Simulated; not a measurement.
# ZnReF3, r2SCAN: a self-consistent calculation at fixed positions

Program: an electronic-structure code (development build), plane waves with its own PAW datasets. The cell is a known structure type with other elements put in, then strained and with its atoms displaced. It was generated, and needn't be a real material.

## Input

Lengths are in Å, energies in eV and positions fractional. Keys for the starting density, mixing and convergence are left out.

```yaml
crystal:
  lattice:
    - [3.73799, 0.014632, -0.006022]
    - [0.014632, 3.726863, 0.078686]
    - [-0.006022, 0.078686, 3.720345]
  atoms:
    - { symbol: Zn, position: [0.502989, 0.480291, 0.523551] }
    - { symbol: Re, position: [0.009672, 0.975743, 0.000415] }
    - { symbol: F, position: [0.520101, 0.503661, 0.034471] }
    - { symbol: F, position: [0.005026, 0.509239, 0.498606] }
    - { symbol: F, position: [0.511749, 0.998479, 0.514295] }
kpoints:
  mp_grid: { grid: [5, 5, 5], shift: [0.5, 0.0, 0.0] }
magnetization:
  spin_polarized: false
scf:
  occupations: { method: cold, width: 0.0193 }
  lower_state_search: "off"
hamiltonian:
  pseudopotentials: { kind: paw }
  xc: r2scan
basis:
  ecutwfc: 500
```

## Result

- Free energy: -16626.8903 eV per cell, -3325.3781 eV per atom (its zero depends on the PAW datasets)
- Energy extrapolated to zero smearing: -16626.8903 eV per cell
- Valence electrons: 48
- k-points at the start of the run: 63
- Spin: not polarised

Electrons near each atom are the smooth valence density's integral over a sphere (radii in Å: Zn 1.40, Re 1.40, F 0.96). The spheres may overlap, only waves up to 11 Å⁻¹ are summed, and the values aren't ionic charges.

| Atom | Electrons |
|---|---|
| Zn 1 | 13.18 |
| Re 2 | 13.18 |
| F 3 | 6.83 |
| F 4 | 6.82 |
| F 5 | 6.83 |

Long-wave Fourier components of the smooth valence density, as its integral over the cell times exp(-iG·r), in electrons:

| h k l | d, Å | Re | Im |
|---|---|---|---|
| 1 0 0 | 3.738 | -5.21 | 0.56 |
| 0 1 0 | 3.724 | -5.27 | 0.88 |
| 0 0 1 | 3.718 | -5.25 | 0.54 |
| 0 1 1 | 2.689 | 10.2 | 2.27 |
| 1 1 0 | 2.649 | 9.91 | 1.52 |
| 1 0 -1 | 2.641 | 9.92 | 0.42 |
| 1 0 1 | 2.631 | 10.0 | -0.77 |
| 1 -1 0 | 2.628 | 9.65 | -2.85 |
| 0 1 -1 | 2.577 | 9.41 | 1.36 |
| 1 1 1 | 2.186 | 11.1 | -1.80 |
| 1 -1 -1 | 2.179 | 11.3 | -0.56 |
| 1 1 -1 | 2.130 | 11.3 | -1.24 |
| 1 -1 1 | 2.114 | 11.0 | -1.08 |
| 2 0 0 | 1.869 | 21.3 | -2.45 |

This state isn't known to be the ground state.
